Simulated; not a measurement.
# Ir4Ge8Tb4, PBE: a self-consistent calculation at fixed positions

Program: an electronic-structure code (development build), plane waves with its own PAW datasets. The cell matches entry 1526085 of the Crystallography Open Database, at 1.033 times its volume per atom.

## Input

Lengths are in Å, energies in eV and positions fractional. Keys for the starting density, mixing and convergence are left out.

```yaml
crystal:
  lattice:
    - [0.0, 0.0, 8.903942]
    - [4.303579, 0.0, 0.0]
    - [2.151789, 8.054729, -4.451971]
  atoms:
    - { symbol: Ir, position: [0.3962, 0.3553, 0.2894] }
    - { symbol: Ir, position: [0.1068, 0.6447, 0.7106] }
    - { symbol: Ir, position: [0.6038, 0.6447, 0.7106] }
    - { symbol: Ir, position: [0.8932, 0.3553, 0.2894] }
    - { symbol: Ge, position: [0.6443, 0.2026, 0.5948] }
    - { symbol: Ge, position: [0.0495, 0.7974, 0.4052] }
    - { symbol: Ge, position: [0.3557, 0.7974, 0.4052] }
    - { symbol: Ge, position: [0.9505, 0.2026, 0.5948] }
    - { symbol: Ge, position: [0.5739, 0.4261, 0.1478] }
    - { symbol: Ge, position: [0.4261, 0.5739, 0.8522] }
    - { symbol: Tb, position: [0.2575, 0.0, 0.0] }
    - { symbol: Tb, position: [0.7425, 0.0, 0.0] }
    - { symbol: Ge, position: [0.0761, 0.4239, 0.1522] }
    - { symbol: Ge, position: [0.9239, 0.5761, 0.8478] }
    - { symbol: Tb, position: [0.7106, 0.7894, 0.4212] }
    - { symbol: Tb, position: [0.2894, 0.2106, 0.5788] }
kpoints:
  mp_grid: { grid: [3, 4, 3], shift: [0.0, 0.0, 0.0] }
magnetization:
  spin_polarized: false
scf:
  occupations: { method: fermi_dirac }
  lower_state_search: "off"
hamiltonian:
  pseudopotentials: { kind: paw }
  xc: pbe
basis:
  ecutwfc: 420
```

## Result

- Free energy: -121867.8860 eV per cell, -7616.7429 eV per atom (its zero depends on the PAW datasets)
- Energy extrapolated to zero smearing: -121866.2342 eV per cell
- Valence electrons: 256
- k-points at the start of the run: 14
- Spin: not polarised

Electrons near each atom are the smooth valence density's integral over a sphere (radii in Å: Ir 1.40, Ge 1.40, Tb 1.40). The spheres may overlap, only waves up to 11 Å⁻¹ are summed, and the values aren't ionic charges.

| Atom | Electrons |
|---|---|
| Ir 1 | 16.19 |
| Ir 2 | 16.19 |
| Ir 3 | 16.19 |
| Ir 4 | 16.19 |
| Ge 5 | 13.23 |
| Ge 6 | 13.23 |
| Ge 7 | 13.23 |
| Ge 8 | 13.23 |
| Ge 9 | 13.28 |
| Ge 10 | 13.28 |
| Tb 11 | 16.81 |
| Tb 12 | 16.81 |
| Ge 13 | 13.07 |
| Ge 14 | 13.07 |
| Tb 15 | 16.94 |
| Tb 16 | 16.94 |

Long-wave Fourier components of the smooth valence density, as its integral over the cell times exp(-iG·r), in electrons:

| h k l | d, Å | Re | Im |
|---|---|---|---|
| 0 0 1 | 8.055 | -23.9 | 0.00 |
| 1 0 0 | 7.793 | -1.93 | 0.00 |
| 1 0 -1 | 7.793 | -1.93 | 0.00 |
| 1 0 1 | 4.598 | -2.46 | 0.00 |
| 1 0 -2 | 4.598 | -2.46 | 0.00 |
| 2 0 -1 | 4.452 | -22.4 | 0.00 |
| 0 1 1 | 4.158 | -23.0 | 0.00 |
| 0 1 0 | 4.158 | -23.0 | 0.00 |
| 0 0 2 | 4.027 | 2.10 | 0.00 |
| 2 0 0 | 3.896 | -1.36 | 0.00 |
| 2 0 -2 | 3.896 | -1.36 | 0.00 |
| 1 -1 -1 | 3.875 | -3.22 | 0.00 |
| 1 1 0 | 3.875 | -3.22 | 0.00 |
| 1 -1 0 | 3.492 | 2.11 | 0.00 |

This state isn't known to be the ground state.
